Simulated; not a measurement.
# Be2Cd2Br2Se4, r2SCAN: a self-consistent calculation at fixed positions

Program: an electronic-structure code (development build), plane waves with its own PAW datasets. The cell is a known structure type with other elements put in, at an estimated volume. It was generated, and needn't be a real material.

## Input

Lengths are in Å, energies in eV and positions fractional. Keys for the starting density, mixing and convergence are left out.

```yaml
crystal:
  lattice:
    - [0.0, 3.828959, 0.0]
    - [6.192473, -1.914479, 0.0]
    - [0.170805, 0.0, -9.145151]
  atoms:
    - { symbol: Be, position: [0.28313, 0.56626, 0.30409] }
    - { symbol: Be, position: [0.71687, 0.43374, 0.69591] }
    - { symbol: Cd, position: [0.0, 0.0, 0.5] }
    - { symbol: Cd, position: [0.0, 0.0, 0.0] }
    - { symbol: Br, position: [0.63792, 0.27584, 0.0724] }
    - { symbol: Br, position: [0.36208, 0.72416, 0.9276] }
    - { symbol: Se, position: [0.9196, 0.8392, 0.2559] }
    - { symbol: Se, position: [0.0804, 0.1608, 0.7441] }
    - { symbol: Se, position: [0.3567, 0.7134, 0.5534] }
    - { symbol: Se, position: [0.6433, 0.2866, 0.4466] }
kpoints:
  mp_grid: { grid: [5, 3, 2], shift: [0.0, 0.5, 0.0] }
magnetization:
  spin_polarized: false
scf:
  occupations: { method: fermi_dirac }
  lower_state_search: "off"
hamiltonian:
  pseudopotentials: { kind: paw }
  xc: r2scan
basis:
  ecutwfc: 500
```

## Result

- Free energy: -44222.5750 eV per cell, -4422.2575 eV per atom (its zero depends on the PAW datasets)
- Energy extrapolated to zero smearing: -44222.4871 eV per cell
- Valence electrons: 122
- k-points at the start of the run: 16
- Spin: not polarised

Electrons near each atom are the smooth valence density's integral over a sphere (radii in Å: Be 1.31, Cd 1.40, Br 1.40, Se 1.40). The spheres may overlap, only waves up to 11 Å⁻¹ are summed, and the values aren't ionic charges.

| Atom | Electrons |
|---|---|
| Be 1 | 1.19 |
| Be 2 | 1.19 |
| Cd 3 | 19.02 |
| Cd 4 | 18.87 |
| Br 5 | 6.14 |
| Br 6 | 6.14 |
| Se 7 | 15.11 |
| Se 8 | 15.11 |
| Se 9 | 14.99 |
| Se 10 | 14.99 |

Long-wave Fourier components of the smooth valence density, as its integral over the cell times exp(-iG·r), in electrons:

| h k l | d, Å | Re | Im |
|---|---|---|---|
| 0 0 1 | 9.145 | -19.6 | 0.00 |
| 0 1 0 | 6.191 | 40.3 | 0.00 |
| 0 1 1 | 5.172 | 15.6 | 0.00 |
| 0 1 -1 | 5.083 | -6.38 | 0.00 |
| 0 0 2 | 4.573 | 31.7 | 0.00 |
| 0 1 2 | 3.712 | 19.5 | 0.00 |
| 1 0 0 | 3.658 | 30.8 | 0.00 |
| 1 -1 0 | 3.658 | 30.8 | 0.00 |
| 0 1 -2 | 3.646 | 5.97 | 0.00 |
| 1 0 1 | 3.403 | 27.9 | 0.00 |
| 1 -1 -1 | 3.403 | 27.9 | 0.00 |
| 1 0 -1 | 3.390 | -9.91 | 0.00 |
| 1 -1 1 | 3.390 | -9.91 | 0.00 |
| 0 2 0 | 3.096 | -7.63 | 0.00 |

This state isn't known to be the ground state.
